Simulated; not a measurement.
# Hg3Sr3O6NaS, a composed functional: a self-consistent calculation at fixed positions

Program: an electronic-structure code (development build), plane waves with its own PAW datasets. The cell is a stack of two films. It was generated, and needn't be a real material.

## Input

Lengths are in Å, energies in eV and positions fractional. Keys for the starting density, mixing and convergence are left out.

```yaml
crystal:
  lattice:
    - [3.938341, 0.006905, 0.014246]
    - [-1.96319, 3.406104, 0.007525]
    - [0.081749, 0.09706, 22.501565]
  atoms:
    - { symbol: Hg, position: [0.721531, 0.003488, 0.228775] }
    - { symbol: Hg, position: [0.283375, 0.432806, 0.776873] }
    - { symbol: Hg, position: [0.948075, 0.697605, 0.50173] }
    - { symbol: Sr, position: [0.702466, 0.058387, 0.647553] }
    - { symbol: Sr, position: [0.304003, 0.42955, 0.363815] }
    - { symbol: Sr, position: [0.908972, 0.674774, 0.093085] }
    - { symbol: O, position: [0.940135, 0.682895, 0.583922] }
    - { symbol: O, position: [0.651955, 0.060627, 0.317497] }
    - { symbol: O, position: [0.343646, 0.461163, 0.038648] }
    - { symbol: O, position: [0.99663, 0.691305, 0.419711] }
    - { symbol: O, position: [0.317896, 0.466108, 0.685711] }
    - { symbol: O, position: [0.657781, 0.068364, 0.143513] }
    - { symbol: Na, position: [0.528767, 0.910483, 0.946307] }
    - { symbol: S, position: [0.882482, 0.511445, 0.876971] }
kpoints:
  mp_grid: { grid: [5, 5, 1], shift: [0.5, 0.0, 0.5] }
magnetization:
  spin_polarized: false
scf:
  occupations: { method: fermi_dirac }
  lower_state_search: "off"
hamiltonian:
  pseudopotentials: { kind: paw }
  xc: { exchange: rpbe, correlation: vwn5 }
basis:
  ecutwfc: 420
```

## Result

- Free energy: -58445.4816 eV per cell, -4174.6773 eV per atom (its zero depends on the PAW datasets)
- Energy extrapolated to zero smearing: -58445.3472 eV per cell
- Valence electrons: 141
- k-points at the start of the run: 13
- Spin: not polarised

Electrons near each atom are the smooth valence density's integral over a sphere (radii in Å: Hg 1.40, Sr 1.40, O 0.95, Na 1.40, S 1.32). The spheres may overlap, only waves up to 11 Å⁻¹ are summed, and the values aren't ionic charges.

| Atom | Electrons |
|---|---|
| Hg 1 | 18.79 |
| Hg 2 | 18.51 |
| Hg 3 | 19.22 |
| Sr 4 | 8.19 |
| Sr 5 | 8.14 |
| Sr 6 | 8.15 |
| O 7 | 5.74 |
| O 8 | 5.66 |
| O 9 | 5.52 |
| O 10 | 5.77 |
| O 11 | 5.69 |
| O 12 | 5.68 |
| Na 13 | 8.28 |
| S 14 | 5.13 |

Long-wave Fourier components of the smooth valence density, as its integral over the cell times exp(-iG·r), in electrons:

| h k l | d, Å | Re | Im |
|---|---|---|---|
| 0 0 1 | 22.500 | -11.0 | -3.75 |
| 0 0 2 | 11.250 | -8.74 | -4.76 |
| 0 0 3 | 7.500 | -10.0 | -4.24 |
| 0 0 4 | 5.625 | 14.6 | -0.27 |
| 0 0 5 | 4.500 | -0.97 | 1.63 |
| 0 0 6 | 3.750 | -3.55 | 3.46 |
| 1 0 0 | 3.415 | 3.53 | 12.3 |
| 0 1 0 | 3.409 | -7.24 | 14.5 |
| 1 -1 0 | 3.405 | -4.63 | 18.9 |
| 1 0 1 | 3.382 | 4.14 | -2.38 |
| 0 1 1 | 3.375 | 10.5 | -40.8 |
| 1 0 -1 | 3.372 | -50.4 | -2.58 |
| 1 -1 1 | 3.368 | -1.26 | 32.1 |
| 0 1 -1 | 3.367 | 3.45 | 15.5 |

This state isn't known to be the ground state.
